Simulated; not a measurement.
# Cd3Zr, r2SCAN: a self-consistent calculation at fixed positions

Program: an electronic-structure code (development build), plane waves with its own PAW datasets. The cell is strained, with displaced atoms. It was generated, and needn't be a real material.

## Input

Lengths are in Å, energies in eV and positions fractional. Keys for the starting density, mixing and convergence are left out.

```yaml
crystal:
  lattice:
    - [4.359331, -0.089938, -0.049588]
    - [-0.089938, 4.412513, -0.170904]
    - [-0.048374, -0.16672, 4.264691]
  atoms:
    - { symbol: Cd, position: [0.999188, 0.48239, 0.503027] }
    - { symbol: Cd, position: [0.523267, 0.055969, 0.537142] }
    - { symbol: Cd, position: [0.492898, 0.493409, 0.023421] }
    - { symbol: Zr, position: [0.962253, 0.973997, 0.037413] }
kpoints:
  mp_grid: { grid: [4, 4, 4], shift: [0.0, 0.5, 0.0] }
magnetization:
  spin_polarized: false
scf:
  occupations: { method: methfessel_paxton, width: 0.0733 }
  lower_state_search: "off"
hamiltonian:
  pseudopotentials: { kind: paw }
  xc: r2scan
basis:
  ecutwfc: 500
```

## Result

- Free energy: -28999.5106 eV per cell, -7249.8776 eV per atom (its zero depends on the PAW datasets)
- Energy extrapolated to zero smearing: -28999.5105 eV per cell
- Valence electrons: 72
- k-points at the start of the run: 32
- Spin: not polarised

Electrons near each atom are the smooth valence density's integral over a sphere (radii in Å: Cd 1.40, Zr 1.40). The spheres may overlap, only waves up to 11 Å⁻¹ are summed, and the values aren't ionic charges.

| Atom | Electrons |
|---|---|
| Cd 1 | 18.92 |
| Cd 2 | 18.94 |
| Cd 3 | 18.91 |
| Zr 4 | 9.94 |

Long-wave Fourier components of the smooth valence density, as the integral over the cell of the density times exp(-iG·r), in electrons:

| h k l | d, Å | Re | Im |
|---|---|---|---|
| 0 1 0 | 4.399 | -9.02 | -6.75 |
| 1 0 0 | 4.356 | -8.06 | 3.70 |
| 0 0 1 | 4.254 | -7.97 | -0.23 |
| 0 1 -1 | 3.186 | -8.05 | 3.26 |
| 1 -1 0 | 3.163 | -7.43 | -0.85 |
| 1 0 -1 | 3.082 | -8.21 | 0.99 |
| 1 1 0 | 3.032 | -6.48 | 8.38 |
| 1 0 1 | 3.006 | -8.59 | -3.43 |
| 0 1 1 | 2.945 | -5.45 | 9.55 |
| 1 -1 1 | 2.586 | 40.5 | -4.32 |
| 1 1 -1 | 2.557 | 38.6 | 4.01 |
| 1 -1 -1 | 2.493 | 37.9 | 7.05 |
| 1 1 1 | 2.389 | 34.8 | -6.37 |
| 0 2 0 | 2.200 | 31.7 | -2.35 |

This state isn't known to be the ground state.
